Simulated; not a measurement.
# Nd2Bi4O8Br2, PBE: a self-consistent calculation at fixed positions

Program: an electronic-structure code (development build), plane waves with its own PAW datasets. The cell is strained, with displaced atoms. It was generated, and needn't be a real material.

## Input

Lengths are in Å, energies in eV and positions fractional. Keys for the starting density, mixing and convergence are left out.

```yaml
crystal:
  lattice:
    - [7.920843, -0.018781, -0.012103]
    - [-0.009391, 3.965561, 0.005875]
    - [-0.014205, 0.013791, 9.349387]
  atoms:
    - { symbol: Nd, position: [0.007052, 0.005408, 0.992672] }
    - { symbol: Nd, position: [0.499611, 0.007806, 0.002257] }
    - { symbol: Bi, position: [0.240699, 0.51069, 0.745345] }
    - { symbol: Bi, position: [0.752945, 0.519103, 0.757193] }
    - { symbol: Bi, position: [0.230901, 0.490404, 0.286422] }
    - { symbol: Bi, position: [0.752495, 0.483492, 0.270182] }
    - { symbol: O, position: [0.224656, 0.008514, 0.839499] }
    - { symbol: O, position: [0.761794, 0.99778, 0.855436] }
    - { symbol: O, position: [0.997113, 0.551356, 0.846752] }
    - { symbol: O, position: [0.495587, 0.506855, 0.855277] }
    - { symbol: O, position: [0.238543, 0.03296, 0.175168] }
    - { symbol: O, position: [0.744583, 0.990405, 0.160389] }
    - { symbol: O, position: [0.005257, 0.561919, 0.160628] }
    - { symbol: O, position: [0.500859, 0.514962, 0.159771] }
    - { symbol: Br, position: [0.994633, 0.983571, 0.49675] }
    - { symbol: Br, position: [0.495398, 0.981799, 0.509848] }
kpoints:
  mp_grid: { grid: [3, 5, 2], shift: [0.0, 0.5, 0.0] }
magnetization:
  spin_polarized: false
scf:
  occupations: { method: fermi_dirac }
  lower_state_search: "off"
hamiltonian:
  pseudopotentials: { kind: paw }
  xc: pbe
basis:
  ecutwfc: 420
```

## Result

- Free energy: -74359.9638 eV per cell, -4647.4977 eV per atom (its zero depends on the PAW datasets)
- Energy extrapolated to zero smearing: -74359.3514 eV per cell
- Valence electrons: 150
- k-points at the start of the run: 16
- Spin: not polarised

Electrons near each atom are the smooth valence density's integral over a sphere (radii in Å: Nd 1.40, Bi 1.40, O 0.95, Br 1.40). The spheres may overlap, only waves up to 11 Å⁻¹ are summed, and the values aren't ionic charges.

| Atom | Electrons |
|---|---|
| Nd 1 | 11.65 |
| Nd 2 | 11.50 |
| Bi 3 | 12.81 |
| Bi 4 | 12.86 |
| Bi 5 | 12.74 |
| Bi 6 | 12.71 |
| O 7 | 5.74 |
| O 8 | 5.74 |
| O 9 | 5.78 |
| O 10 | 5.69 |
| O 11 | 5.67 |
| O 12 | 5.67 |
| O 13 | 5.69 |
| O 14 | 5.63 |
| Br 15 | 6.05 |
| Br 16 | 6.04 |

Long-wave Fourier components of the smooth valence density, as its integral over the cell times exp(-iG·r), in electrons:

| h k l | d, Å | Re | Im |
|---|---|---|---|
| 0 0 1 | 9.349 | 33.5 | -0.05 |
| 1 0 0 | 7.921 | 4.31 | -0.57 |
| 1 0 -1 | 6.053 | -0.07 | 1.83 |
| 1 0 1 | 6.034 | 0.43 | 3.00 |
| 0 0 2 | 4.675 | -30.0 | 9.44 |
| 1 0 -2 | 4.031 | -3.60 | -2.51 |
| 1 0 2 | 4.021 | -2.74 | 3.86 |
| 0 1 0 | 3.966 | -12.9 | 3.79 |
| 2 0 0 | 3.960 | -12.8 | -4.88 |
| 0 1 1 | 3.655 | 8.39 | 0.59 |
| 2 0 -1 | 3.651 | 14.5 | -1.70 |
| 0 1 -1 | 3.647 | 14.7 | 0.67 |
| 2 0 1 | 3.643 | 10.6 | -1.26 |
| 1 -1 0 | 3.553 | 1.76 | -2.74 |

This state isn't known to be the ground state.
